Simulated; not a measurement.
# CrO2H, PBE: a self-consistent calculation at fixed positions

Program: an electronic-structure code (development build), plane waves with its own PAW datasets. The cell is strained, with displaced atoms. It was generated, and needn't be a real material.

## Input

Lengths are in Å, energies in eV and positions fractional. Keys for the starting density, mixing and convergence are left out.

```yaml
crystal:
  lattice:
    - [2.986707, 0.081982, -0.007233]
    - [-1.422355, 2.564684, 0.043111]
    - [-0.05822, -1.668466, 4.538944]
  atoms:
    - { symbol: Cr, position: [0.981887, 0.996868, 0.987448], spin: 3, spin_axis: [1.0, 0.0, 0.0] }
    - { symbol: O, position: [0.614852, 0.202946, 0.794808] }
    - { symbol: O, position: [0.414416, 0.783236, 0.234675] }
    - { symbol: H, position: [0.523474, 0.987439, 0.47179] }
kpoints:
  mp_grid: { grid: [7, 7, 4], shift: [0.0, 0.5, 0.5] }
magnetization:
  noncollinear: true
  spin_orbit: false
  spin_spiral: { q: [0.058, -0.444, 0.385] }
scf:
  occupations: { method: fermi_dirac }
hamiltonian:
  pseudopotentials: { kind: paw }
  xc: pbe
basis:
  ecutwfc: 420
```

## Result

- Free energy: -4529.7526 eV per cell, -1132.4381 eV per atom (its zero depends on the PAW datasets)
- Energy extrapolated to zero smearing: -4529.7525 eV per cell
- Valence electrons: 27
- k-points at the start of the run: 98
- Spin: spinor wavefunctions

Electrons near each atom are the smooth valence density's integral over a sphere (radii in Å: Cr 1.40, O 0.95, H 0.66). The spheres may overlap, only waves up to 11 Å⁻¹ are summed, and the values aren't ionic charges. The spin moments are the program's own, under a smooth weight round each atom that overlaps its neighbours', so an atom can show some of a neighbour's spin and they needn't add up to the total. Each is in the spiral's frame at its atom.

| Atom | Electrons | Spin moment (x, y, z), μB |
|---|---|---|
| Cr 1 | 14.15 | 2.48, 0.00, 0.00 |
| O 2 | 5.79 | 0.15, 0.15, 0.00 |
| O 3 | 5.82 | 0.08, -0.02, 0.00 |
| H 4 | 0.82 | 0.01, 0.01, 0.00 |

Long-wave Fourier components of the smooth valence density, as the integral over the cell of the density times exp(-iG·r), in electrons:

| h k l | d, Å | Re | Im |
|---|---|---|---|
| 0 0 1 | 4.564 | 12.6 | 0.57 |
| 1 0 0 | 2.608 | 1.43 | 1.65 |
| 0 1 -1 | 2.542 | 0.75 | -1.44 |
| 1 -1 0 | 2.496 | 1.76 | 1.66 |
| 1 0 -1 | 2.464 | 11.8 | 0.17 |
| 0 1 0 | 2.457 | 10.4 | 0.27 |
| 1 -1 1 | 2.357 | 11.5 | 0.50 |
| 0 0 2 | 2.282 | 1.27 | 2.55 |
| 1 0 1 | 2.107 | 2.56 | 2.27 |
| 1 -1 -1 | 2.054 | 2.32 | 0.19 |
| 0 1 -2 | 2.042 | 3.48 | -1.87 |
| 0 1 1 | 1.915 | 11.7 | 0.25 |
| 1 0 -2 | 1.895 | 11.4 | 0.37 |
| 1 -1 2 | 1.840 | 10.4 | -0.17 |

This state isn't known to be the ground state.
